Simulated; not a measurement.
# Sm3PbONb3N3, a composed functional: a self-consistent calculation at fixed positions

Program: an electronic-structure code (development build), plane waves with its own PAW datasets. The cell is a stack of two films. It was generated, and needn't be a real material.

## Input

Lengths are in Å, energies in eV and positions fractional. Keys for the starting density, mixing and convergence are left out.

```yaml
crystal:
  lattice:
    - [4.570769, 0.033173, -0.023471]
    - [-0.033173, -4.516488, 0.078204]
    - [-0.052049, -0.173428, 10.333158]
  atoms:
    - { symbol: Sm, position: [0.864499, 0.573279, 0.15829], spin: 5.0 }
    - { symbol: Sm, position: [0.40267, 0.597698, 0.395533], spin: 5.0 }
    - { symbol: Sm, position: [0.398181, 0.059299, 0.132802], spin: 5.0 }
    - { symbol: Pb, position: [0.891053, 0.042626, 0.428491] }
    - { symbol: O, position: [0.381246, 0.582572, 0.146666] }
    - { symbol: Nb, position: [0.866763, 0.901374, 0.888721], spin: 1.0 }
    - { symbol: Nb, position: [0.308355, 0.905037, 0.684694], spin: 1.0 }
    - { symbol: Nb, position: [0.366876, 0.450875, 0.881788], spin: 1.0 }
    - { symbol: "N", position: [0.829269, 0.388082, 0.877639] }
    - { symbol: "N", position: [0.831964, 0.898887, 0.692424] }
    - { symbol: "N", position: [0.291649, 0.451868, 0.690434] }
kpoints:
  mp_grid: { grid: [4, 4, 2], shift: [0.5, 0.5, 0.0] }
magnetization:
  spin_polarized: true
scf:
  occupations: { method: fermi_dirac }
hamiltonian:
  pseudopotentials: { kind: paw }
  xc:
    exchange: { pbe: { weight: 1.0, kappa: 1.122, mu: 0.253 } }
    correlation: pbe
basis:
  ecutwfc: 420
```

## Result

- Free energy: -52313.2222 eV per cell, -4755.7475 eV per atom (its zero depends on the PAW datasets)
- Energy extrapolated to zero smearing: -52312.8528 eV per cell
- Valence electrons: 122
- k-points at the start of the run: 16
- Spin: collinear
- Total spin moment of the cell: about 18.0 μB

Electrons near each atom are the smooth valence density's integral over a sphere (radii in Å: Sm 1.40, Pb 1.40, O 0.95, Nb 1.40, N 1.02). The spheres may overlap, only waves up to 11 Å⁻¹ are summed, and the values aren't ionic charges. The spin moments are the program's own, from other spheres that don't overlap.

| Atom | Electrons | Spin moment, μB |
|---|---|---|
| Sm 1 | 14.02 | 5.31 |
| Sm 2 | 13.82 | 5.52 |
| Sm 3 | 14.04 | 5.27 |
| Pb 4 | 12.13 | -0.01 |
| O 5 | 5.78 | -0.10 |
| Nb 6 | 11.42 | -0.02 |
| Nb 7 | 11.28 | 0.00 |
| Nb 8 | 11.45 | -0.01 |
| N 9 | 4.74 | -0.02 |
| N 10 | 4.74 | 0.03 |
| N 11 | 4.82 | 0.00 |

Long-wave Fourier components of the smooth valence density, as its integral over the cell times exp(-iG·r), in electrons:

| h k l | d, Å | Re | Im |
|---|---|---|---|
| 0 0 1 | 10.328 | 11.5 | -3.46 |
| 0 0 2 | 5.164 | -8.57 | 2.76 |
| 1 0 0 | 4.570 | -7.48 | -7.40 |
| 0 1 0 | 4.514 | -1.19 | 14.1 |
| 1 0 -1 | 4.195 | -5.31 | -1.24 |
| 0 1 1 | 4.189 | -7.46 | 5.10 |
| 1 0 1 | 4.164 | 2.38 | 8.70 |
| 0 1 -1 | 4.086 | -8.53 | -11.9 |
| 0 1 2 | 3.457 | 6.59 | -11.8 |
| 0 0 3 | 3.443 | -17.4 | -17.1 |
| 1 0 -2 | 3.439 | 12.5 | 0.18 |
| 1 0 2 | 3.406 | -6.78 | 11.8 |
| 0 1 -2 | 3.343 | 0.26 | 0.98 |
| 1 -1 0 | 3.235 | 11.1 | 7.08 |

This state isn't known to be the ground state. An open f shell has many self-consistent states, and a run often ends in a higher one.
